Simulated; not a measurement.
# Th2Ga2, r2SCANh: a self-consistent calculation at fixed positions

Program: an electronic-structure code (development build), plane waves with its own PAW datasets. The cell is a known structure type with other elements put in, then strained and with its atoms displaced. It was generated, and needn't be a real material.

## Input

Lengths are in Å, energies in eV and positions fractional. Keys for the starting density, mixing and convergence are left out.

```yaml
crystal:
  lattice:
    - [4.388117, -0.004929, 0.002139]
    - [2.200263, -5.526563, 0.009216]
    - [-0.00202, 0.006114, -4.128425]
  atoms:
    - { symbol: Th, position: [0.098888, 0.634155, 0.736979] }
    - { symbol: Th, position: [0.858358, 0.298977, 0.288133] }
    - { symbol: Ga, position: [0.408592, 0.135967, 0.842992] }
    - { symbol: Ga, position: [0.575852, 0.829215, 0.310069] }
kpoints:
  mp_grid: { grid: [3, 2, 3], shift: [0, 0, 0] }
magnetization:
  spin_polarized: false
scf:
  occupations: { method: fermi_dirac }
hamiltonian:
  pseudopotentials: { kind: paw }
  xc: r2scanh
basis:
  ecutwfc: 500
```

## Result

The hybrid ran on the mesh above. Its free energy and density were then corrected to a 5×3×4 mesh, by adding the change that an r2SCAN run showed between the two meshes.

- Free energy: -34067.0165 eV per cell, -8516.7541 eV per atom (its zero depends on the PAW datasets)
- Valence electrons: 50
- k-points at the start of the run: 10
- Spin: not polarised

Electrons near each atom are the smooth valence density's integral over a sphere (radii in Å: Th 1.40, Ga 1.40). The spheres may overlap, only waves up to 11 Å⁻¹ are summed, and the values aren't ionic charges.

| Atom | Electrons |
|---|---|
| Th 1 | 8.58 |
| Th 2 | 8.56 |
| Ga 3 | 12.30 |
| Ga 4 | 12.28 |

Long-wave Fourier components of the smooth valence density, as its integral over the cell times exp(-iG·r), in electrons:

| h k l | d, Å | Re | Im |
|---|---|---|---|
| 0 1 0 | 5.524 | 4.96 | -0.29 |
| 0 0 1 | 4.128 | -0.07 | -0.86 |
| 1 1 0 | 4.081 | -16.2 | -2.03 |
| 1 0 0 | 4.075 | -9.24 | 0.33 |
| 0 1 -1 | 3.312 | -4.07 | -5.78 |
| 0 1 1 | 3.302 | 8.87 | -7.11 |
| 1 1 -1 | 2.905 | 10.5 | 6.14 |
| 1 0 1 | 2.901 | 10.5 | -2.94 |
| 1 0 -1 | 2.900 | -14.4 | -6.52 |
| 1 1 1 | 2.900 | -15.3 | 1.14 |
| 1 2 0 | 2.824 | -8.05 | -4.03 |
| 1 -1 0 | 2.818 | -7.53 | 0.55 |
| 0 2 0 | 2.762 | -8.94 | -2.61 |
| 1 2 -1 | 2.334 | 10.6 | 9.87 |

This state isn't known to be the ground state.
